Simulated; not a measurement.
# Ge6Ba3Al6, PBE: a self-consistent calculation at fixed positions

Program: an electronic-structure code (development build), plane waves with its own PAW datasets. The cell is a slab in vacuum. It was generated, and needn't be a real material.

## Input

Lengths are in Å, energies in eV and positions fractional. Keys for the starting density, mixing and convergence are left out.

```yaml
crystal:
  lattice:
    - [4.239177, 0.0, 0.0]
    - [2.20419, 7.236042, 0.0]
    - [0.0, 0.0, 23.859524]
  atoms:
    - { symbol: Ge, position: [0.381713, 0.337606, 0.032325] }
    - { symbol: Ge, position: [0.22121, 0.503062, 0.217517] }
    - { symbol: Ge, position: [0.161136, 0.669445, 0.39354] }
    - { symbol: Ge, position: [0.619131, 0.821067, 0.090845] }
    - { symbol: Ge, position: [0.499678, 0.970226, 0.258219] }
    - { symbol: Ge, position: [0.340006, 0.207537, 0.435875] }
    - { symbol: Ba, position: [0.897872, 0.163622, 0.150543] }
    - { symbol: Ba, position: [0.793699, 0.314902, 0.326323] }
    - { symbol: Ba, position: [0.738604, 0.521803, 0.500187] }
    - { symbol: Al, position: [0.177834, 0.58117, 0.108995] }
    - { symbol: Al, position: [0.110937, 0.791581, 0.280086] }
    - { symbol: Al, position: [0.010909, 0.95199, 0.450282] }
    - { symbol: Al, position: [0.782492, 0.527886, 0.018092] }
    - { symbol: Al, position: [0.699269, 0.703458, 0.187346] }
    - { symbol: Al, position: [0.555145, 0.872002, 0.371105] }
kpoints:
  mp_grid: { grid: [5, 3, 1], shift: [0.5, 0.5, 0.0] }
magnetization:
  spin_polarized: false
scf:
  occupations: { method: fermi_dirac }
  lower_state_search: "off"
hamiltonian:
  pseudopotentials: { kind: paw }
  xc: pbe
basis:
  ecutwfc: 420
```

## Result

- Free energy: -46845.0212 eV per cell, -3123.0014 eV per atom (its zero depends on the PAW datasets)
- Energy extrapolated to zero smearing: -46844.9071 eV per cell
- Valence electrons: 132
- k-points at the start of the run: 8
- Spin: not polarised

Electrons near each atom are the smooth valence density's integral over a sphere (radii in Å: Ge 1.40, Ba 1.40, Al 1.40). The spheres may overlap, only waves up to 11 Å⁻¹ are summed, and the values aren't ionic charges.

| Atom | Electrons |
|---|---|
| Ge 1 | 12.86 |
| Ge 2 | 13.03 |
| Ge 3 | 13.00 |
| Ge 4 | 12.91 |
| Ge 5 | 13.03 |
| Ge 6 | 12.76 |
| Ba 7 | 7.33 |
| Ba 8 | 7.35 |
| Ba 9 | 7.33 |
| Al 10 | 2.07 |
| Al 11 | 2.05 |
| Al 12 | 1.93 |
| Al 13 | 1.90 |
| Al 14 | 2.18 |
| Al 15 | 1.95 |

Long-wave Fourier components of the smooth valence density, as its integral over the cell times exp(-iG·r), in electrons:

| h k l | d, Å | Re | Im |
|---|---|---|---|
| 0 0 1 | 23.860 | -3.84 | -79.3 |
| 0 0 2 | 11.930 | 6.62 | 0.37 |
| 0 0 3 | 7.953 | -3.17 | -26.0 |
| 0 1 0 | 7.236 | -11.5 | -2.83 |
| 0 1 1 | 6.925 | 4.08 | 0.01 |
| 0 1 -1 | 6.925 | -2.24 | -0.39 |
| 0 1 2 | 6.187 | -7.58 | -9.38 |
| 0 1 -2 | 6.187 | -14.7 | -8.67 |
| 0 0 4 | 5.965 | 8.88 | 4.51 |
| 0 1 3 | 5.352 | 0.08 | -1.48 |
| 0 1 -3 | 5.352 | -0.63 | -4.30 |
| 0 0 5 | 4.772 | 9.27 | -30.1 |
| 0 1 4 | 4.603 | -1.88 | -18.1 |
| 0 1 -4 | 4.603 | -12.6 | -9.72 |

This state isn't known to be the ground state.
